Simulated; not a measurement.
# Cs2InAgBr6, r2SCAN with spin-orbit coupling: a self-consistent calculation at fixed positions

Program: an electronic-structure code (development build), plane waves with its own PAW datasets. The cell is a known structure type with other elements put in, then strained and with its atoms displaced. It was generated, and needn't be a real material.

## Input

Lengths are in Å, energies in eV and positions fractional. Keys for the starting density, mixing and convergence are left out.

```yaml
crystal:
  lattice:
    - [-0.009885, 5.451642, 5.557751]
    - [5.554512, -0.040429, 5.588295]
    - [5.560219, 5.487894, -0.046137]
  atoms:
    - { symbol: Cs, position: [0.262544, 0.259037, 0.242985] }
    - { symbol: Cs, position: [0.750167, 0.754527, 0.745774] }
    - { symbol: In, position: [0.994146, 0.9896, 0.00294] }
    - { symbol: Ag, position: [0.502011, 0.484098, 0.468932] }
    - { symbol: Br, position: [0.787125, 0.210789, 0.238487] }
    - { symbol: Br, position: [0.255022, 0.74965, 0.221638] }
    - { symbol: Br, position: [0.229124, 0.768711, 0.734439] }
    - { symbol: Br, position: [0.783985, 0.236916, 0.738559] }
    - { symbol: Br, position: [0.243727, 0.229767, 0.74846] }
    - { symbol: Br, position: [0.753185, 0.772591, 0.236032] }
kpoints:
  mp_grid: { grid: [3, 3, 3], shift: [0.5, 0.5, 0.5] }
magnetization:
  noncollinear: true
  spin_orbit: true
scf:
  occupations: { method: fermi_dirac }
hamiltonian:
  pseudopotentials: { kind: paw_fr }
  xc: r2scan
basis:
  ecutwfc: 500
```

## Result

- Free energy: -41294.6054 eV per cell, -4129.4605 eV per atom (its zero depends on the PAW datasets)
- Energy extrapolated to zero smearing: -41294.6053 eV per cell
- Valence electrons: 92
- k-points at the start of the run: 14
- Spin: spinor wavefunctions, with every site's spin moment under 0.01 μB

Electrons near each atom are the smooth valence density's integral over a sphere (radii in Å: Cs 1.40, In 1.40, Ag 1.40, Br 1.40). The spheres may overlap, only waves up to 11 Å⁻¹ are summed, and the values aren't ionic charges.

| Atom | Electrons |
|---|---|
| Cs 1 | 6.67 |
| Cs 2 | 6.67 |
| In 3 | 11.39 |
| Ag 4 | 17.82 |
| Br 5 | 6.16 |
| Br 6 | 6.15 |
| Br 7 | 6.10 |
| Br 8 | 6.13 |
| Br 9 | 6.12 |
| Br 10 | 6.14 |

Long-wave Fourier components of the smooth valence density, as its integral over the cell times exp(-iG·r), in electrons:

| h k l | d, Å | Re | Im |
|---|---|---|---|
| 0 0 1 | 6.441 | -4.66 | -3.33 |
| 0 1 0 | 6.433 | -1.99 | -0.84 |
| 1 0 0 | 6.385 | -3.04 | 0.35 |
| 1 1 1 | 6.370 | -2.27 | -3.72 |
| 1 1 0 | 5.596 | 25.7 | 2.81 |
| 0 1 1 | 5.562 | 25.0 | 6.07 |
| 1 0 1 | 5.490 | 25.2 | 4.24 |
| 1 0 -1 | 3.950 | 23.9 | -3.82 |
| 0 1 -1 | 3.946 | 24.2 | -0.35 |
| 1 2 1 | 3.939 | 23.6 | 5.06 |
| 1 -1 0 | 3.909 | 24.9 | 0.55 |
| 1 1 2 | 3.906 | 22.8 | 5.12 |
| 2 1 1 | 3.892 | 23.6 | 4.77 |
| 1 1 -1 | 3.382 | -7.40 | 2.59 |

This state isn't known to be the ground state.
